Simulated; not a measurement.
# HoIn3, PBE: a self-consistent calculation at fixed positions

Program: an electronic-structure code (development build), plane waves with its own PAW datasets. The cell is a known structure type with other elements put in, then strained and with its atoms displaced. It was generated, and needn't be a real material.

## Input

Lengths are in Å, energies in eV and positions fractional. Keys for the starting density, mixing and convergence are left out.

```yaml
crystal:
  lattice:
    - [4.787907, -0.019458, 0.008229]
    - [-0.019458, 4.465514, -0.041645]
    - [0.008229, -0.041645, 4.609336]
  atoms:
    - { symbol: Ho, position: [0.013276, 0.998695, 0.982771], spin: 4.0 }
    - { symbol: In, position: [0.000381, 0.501663, 0.48324] }
    - { symbol: In, position: [0.492953, 0.967488, 0.571378] }
    - { symbol: In, position: [0.532442, 0.504102, 0.978069] }
kpoints:
  mp_grid: { grid: [4, 4, 4], shift: [0.5, 0.5, 0.5] }
magnetization:
  spin_polarized: true
scf:
  occupations: { method: gaussian, width: 0.0488 }
hamiltonian:
  pseudopotentials: { kind: paw }
  xc: pbe
basis:
  ecutwfc: 420
```

## Result

- Free energy: -28113.9881 eV per cell, -7028.4970 eV per atom (its zero depends on the PAW datasets)
- Energy extrapolated to zero smearing: -28113.9845 eV per cell
- Valence electrons: 60
- k-points at the start of the run: 32
- Spin: collinear
- Total spin moment of the cell: about 3.2 μB

Electrons near each atom are the smooth valence density's integral over a sphere (radii in Å: Ho 1.40, In 1.40). The spheres may overlap, only waves up to 11 Å⁻¹ are summed, and the values aren't ionic charges. The spin moments are the program's own, from other spheres that don't overlap.

| Atom | Electrons | Spin moment, μB |
|---|---|---|
| Ho 1 | 18.96 | 3.44 |
| In 2 | 11.49 | -0.03 |
| In 3 | 11.53 | -0.03 |
| In 4 | 11.51 | -0.03 |

Long-wave Fourier components of the smooth valence density, as its integral over the cell times exp(-iG·r), in electrons:

| h k l | d, Å | Re | Im |
|---|---|---|---|
| 1 0 0 | 4.788 | 7.16 | 0.15 |
| 0 0 1 | 4.609 | 7.75 | 6.51 |
| 0 1 0 | 4.465 | 6.63 | 2.50 |
| 1 0 1 | 3.326 | 5.56 | -3.16 |
| 1 0 -1 | 3.315 | 5.43 | 4.77 |
| 1 -1 0 | 3.279 | 6.05 | -1.53 |
| 1 1 0 | 3.252 | 6.11 | -4.79 |
| 0 1 -1 | 3.237 | 7.74 | -5.95 |
| 0 1 1 | 3.178 | 6.18 | 3.45 |
| 1 -1 1 | 2.692 | 31.6 | -3.17 |
| 1 1 -1 | 2.671 | 30.3 | -1.15 |
| 1 -1 -1 | 2.652 | 31.5 | -3.27 |
| 1 1 1 | 2.643 | 32.1 | -0.91 |
| 2 0 0 | 2.394 | 28.6 | -3.73 |

This state isn't known to be the ground state. An open f shell has many self-consistent states, and a run often ends in a higher one.
